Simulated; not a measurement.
# Ba2Ni4Se4, r2SCAN: a self-consistent calculation at fixed positions

Program: an electronic-structure code (development build), plane waves with its own PAW datasets. The cell is a known structure type with other elements put in, at an estimated volume. It was generated, and needn't be a real material.

## Input

Lengths are in Å, energies in eV and positions fractional. Keys for the starting density, mixing and convergence are left out.

```yaml
crystal:
  lattice:
    - [0.0, 6.204469, 0.0]
    - [6.204469, 0.0, 0.0]
    - [3.102234, 3.102234, -6.208236]
  atoms:
    - { symbol: Ba, position: [0.375, 0.625, 0.75] }
    - { symbol: Ba, position: [0.625, 0.375, 0.25] }
    - { symbol: Ni, position: [0.0, 0.5, 0.5] }
    - { symbol: Ni, position: [0.5, 0.0, 0.0] }
    - { symbol: Ni, position: [0.0, 0.0, 0.5] }
    - { symbol: Ni, position: [0.0, 0.0, 0.0] }
    - { symbol: Se, position: [0.1303, 0.3803, 0.2394] }
    - { symbol: Se, position: [0.3803, 0.1303, 0.7394] }
    - { symbol: Se, position: [0.8697, 0.6197, 0.7606] }
    - { symbol: Se, position: [0.6197, 0.8697, 0.2606] }
kpoints:
  mp_grid: { grid: [3, 3, 3], shift: [0.0, 0.0, 0.5] }
magnetization:
  spin_polarized: false
scf:
  occupations: { method: fermi_dirac }
  lower_state_search: "off"
hamiltonian:
  pseudopotentials: { kind: paw }
  xc: r2scan
basis:
  ecutwfc: 500
```

## Result

- Free energy: -57227.6309 eV per cell, -5722.7631 eV per atom (its zero depends on the PAW datasets)
- Energy extrapolated to zero smearing: -57227.4179 eV per cell
- Valence electrons: 156
- k-points at the start of the run: 6
- Spin: not polarised

Electrons near each atom are the smooth valence density's integral over a sphere (radii in Å: Ba 1.40, Ni 1.38, Se 1.40). The spheres may overlap, only waves up to 11 Å⁻¹ are summed, and the values aren't ionic charges.

| Atom | Electrons |
|---|---|
| Ba 1 | 7.47 |
| Ba 2 | 7.47 |
| Ni 3 | 17.54 |
| Ni 4 | 17.54 |
| Ni 5 | 17.54 |
| Ni 6 | 17.54 |
| Se 7 | 15.35 |
| Se 8 | 15.35 |
| Se 9 | 15.35 |
| Se 10 | 15.35 |

Long-wave Fourier components of the smooth valence density, as its integral over the cell times exp(-iG·r), in electrons:

| h k l | d, Å | Re | Im |
|---|---|---|---|
| 0 1 0 | 5.550 | 21.7 | 0.00 |
| 0 1 1 | 5.550 | 21.7 | 0.00 |
| 1 0 0 | 5.550 | 21.7 | 0.00 |
| 1 0 1 | 5.550 | -21.7 | 0.00 |
| 1 1 2 | 3.583 | 39.2 | 0.00 |
| 1 1 0 | 3.583 | -39.2 | 0.00 |
| 1 -1 1 | 3.583 | 39.2 | 0.00 |
| 1 -1 -1 | 3.583 | -39.2 | 0.00 |
| 0 1 2 | 3.443 | 31.6 | 0.00 |
| 0 1 -1 | 3.443 | 31.6 | 0.00 |
| 1 0 2 | 3.443 | 31.6 | 0.00 |
| 1 0 -1 | 3.443 | -31.6 | 0.00 |
| 0 0 2 | 3.104 | 3.56 | 0.00 |
| 0 2 1 | 3.102 | 51.9 | 0.00 |

This state isn't known to be the ground state.
